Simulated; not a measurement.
# CdCo3N2GaMn3, a composed functional: a self-consistent calculation at fixed positions

Program: an electronic-structure code (development build), plane waves with its own PAW datasets. The cell is a stack of two films. It was generated, and needn't be a real material.

## Input

Lengths are in Å, energies in eV and positions fractional. Keys for the starting density, mixing and convergence are left out.

```yaml
crystal:
  lattice:
    - [3.944003, -0.032749, -0.013019]
    - [-0.032749, 3.958122, 0.005485]
    - [-0.028086, 0.011832, 8.584312]
  atoms:
    - { symbol: Cd, position: [0.770557, 0.770915, 0.107273] }
    - { symbol: Co, position: [0.285432, 0.804627, 0.343499] }
    - { symbol: Co, position: [0.253784, 0.317258, 0.112712] }
    - { symbol: Co, position: [0.812313, 0.281596, 0.353003] }
    - { symbol: "N", position: [0.303107, 0.288447, 0.351291] }
    - { symbol: Ga, position: [0.596512, 0.019872, 0.626075] }
    - { symbol: Mn, position: [0.148877, 0.022775, 0.862788] }
    - { symbol: Mn, position: [0.104604, 0.532788, 0.628381] }
    - { symbol: Mn, position: [0.588477, 0.51312, 0.882072] }
    - { symbol: "N", position: [0.103536, 0.513794, 0.853952] }
kpoints:
  mp_grid: { grid: [5, 5, 2], shift: [0.5, 0.0, 0.0] }
magnetization:
  spin_polarized: false
scf:
  occupations: { method: fermi_dirac }
  lower_state_search: "off"
hamiltonian:
  pseudopotentials: { kind: paw }
  xc: { exchange: pbe, correlation: lyp }
basis:
  ecutwfc: 420
```

## Result

- Free energy: -39877.1270 eV per cell, -3987.7127 eV per atom (its zero depends on the PAW datasets)
- Energy extrapolated to zero smearing: -39876.8219 eV per cell
- Valence electrons: 139
- k-points at the start of the run: 26
- Spin: not polarised

Electrons near each atom are the smooth valence density's integral over a sphere (radii in Å: Cd 1.40, Co 1.39, N 1.02, Ga 1.40, Mn 1.40). The spheres may overlap, only waves up to 11 Å⁻¹ are summed, and the values aren't ionic charges.

| Atom | Electrons |
|---|---|
| Cd 1 | 19.02 |
| Co 2 | 16.76 |
| Co 3 | 16.65 |
| Co 4 | 16.78 |
| N 5 | 4.86 |
| Ga 6 | 11.93 |
| Mn 7 | 14.83 |
| Mn 8 | 14.43 |
| Mn 9 | 15.01 |
| N 10 | 5.03 |

Long-wave Fourier components of the smooth valence density, as its integral over the cell times exp(-iG·r), in electrons:

| h k l | d, Å | Re | Im |
|---|---|---|---|
| 0 0 1 | 8.584 | 9.65 | -9.54 |
| 0 0 2 | 4.292 | -7.42 | 6.54 |
| 0 1 0 | 3.958 | -8.12 | -0.92 |
| 1 0 0 | 3.943 | 3.67 | -10.1 |
| 0 1 1 | 3.598 | -7.78 | 2.59 |
| 1 0 -1 | 3.592 | -3.39 | 0.99 |
| 0 1 -1 | 3.590 | -3.40 | 5.97 |
| 1 0 1 | 3.575 | 1.24 | 1.02 |
| 0 1 2 | 2.913 | 4.41 | 3.02 |
| 1 0 -2 | 2.913 | -9.32 | 7.20 |
| 0 1 -2 | 2.906 | -9.13 | -0.97 |
| 1 0 2 | 2.894 | 4.70 | 4.62 |
| 0 0 3 | 2.861 | 10.7 | -2.74 |
| 1 -1 0 | 2.817 | -0.29 | 3.72 |

This state isn't known to be the ground state.
